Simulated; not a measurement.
# Pd4O8Mg2, a composed functional: a self-consistent calculation at fixed positions

Program: an electronic-structure code (development build), plane waves with its own PAW datasets. The cell is a known structure type with other elements put in, at an estimated volume. It was generated, and needn't be a real material.

## Input

Lengths are in Å, energies in eV and positions fractional. Keys for the starting density, mixing and convergence are left out.

```yaml
crystal:
  lattice:
    - [0.0, 4.376015, 4.376015]
    - [4.376015, 0.0, 4.376015]
    - [4.376015, 4.376015, 0.0]
  atoms:
    - { symbol: Pd, position: [0.625, 0.625, 0.625] }
    - { symbol: Pd, position: [0.125, 0.625, 0.625] }
    - { symbol: Pd, position: [0.625, 0.625, 0.125] }
    - { symbol: Pd, position: [0.625, 0.125, 0.625] }
    - { symbol: O, position: [0.38, 0.38, 0.38] }
    - { symbol: O, position: [0.39, 0.87, 0.87] }
    - { symbol: O, position: [0.38, 0.38, 0.86] }
    - { symbol: O, position: [0.87, 0.39, 0.87] }
    - { symbol: O, position: [0.86, 0.38, 0.38] }
    - { symbol: O, position: [0.87, 0.87, 0.87] }
    - { symbol: O, position: [0.38, 0.86, 0.38] }
    - { symbol: O, position: [0.87, 0.87, 0.39] }
    - { symbol: Mg, position: [0.0, 0.0, 0.0] }
    - { symbol: Mg, position: [0.25, 0.25, 0.25] }
kpoints:
  mp_grid: { grid: [4, 4, 4], shift: [0.0, 0.0, 0.0] }
magnetization:
  spin_polarized: false
scf:
  occupations: { method: gaussian, width: 0.0107 }
  lower_state_search: "off"
hamiltonian:
  pseudopotentials: { kind: paw }
  xc:
    exchange: { pbe: { weight: 1.0, kappa: 1.082, mu: 0.2066 } }
    correlation: lda
basis:
  ecutwfc: 420
```

## Result

- Free energy: -36539.0810 eV per cell, -2609.9344 eV per atom (its zero depends on the PAW datasets)
- Energy extrapolated to zero smearing: -36539.0796 eV per cell
- Valence electrons: 140
- k-points at the start of the run: 8
- Spin: not polarised

Electrons near each atom are the smooth valence density's integral over a sphere (radii in Å: Pd 1.40, O 0.95, Mg 1.40). The spheres may overlap, only waves up to 11 Å⁻¹ are summed, and the values aren't ionic charges.

| Atom | Electrons |
|---|---|
| Pd 1 | 17.33 |
| Pd 2 | 17.33 |
| Pd 3 | 17.33 |
| Pd 4 | 17.33 |
| O 5 | 5.64 |
| O 6 | 5.64 |
| O 7 | 5.64 |
| O 8 | 5.64 |
| O 9 | 5.64 |
| O 10 | 5.64 |
| O 11 | 5.64 |
| O 12 | 5.64 |
| Mg 13 | 9.75 |
| Mg 14 | 9.75 |

Long-wave Fourier components of the smooth valence density, as its integral over the cell times exp(-iG·r), in electrons:

| h k l | d, Å | Re | Im |
|---|---|---|---|
| 0 0 1 | 5.053 | -14.3 | 14.3 |
| 0 1 0 | 5.053 | -14.3 | 14.3 |
| 1 0 0 | 5.053 | -14.3 | 14.3 |
| 1 1 1 | 5.053 | -14.3 | -14.3 |
| 1 2 1 | 3.094 | 14.5 | 0.00 |
| 2 1 1 | 3.094 | 14.5 | 0.00 |
| 0 1 -1 | 3.094 | 14.5 | 0.00 |
| 1 0 -1 | 3.094 | 14.5 | 0.00 |
| 1 1 2 | 3.094 | 14.5 | 0.00 |
| 1 -1 0 | 3.094 | 14.5 | 0.00 |
| 0 1 2 | 2.639 | 21.1 | 21.1 |
| 0 2 1 | 2.639 | 21.1 | 21.1 |
| 1 0 2 | 2.639 | 21.1 | 21.1 |
| 1 1 -1 | 2.639 | 21.1 | -21.1 |

This state isn't known to be the ground state.
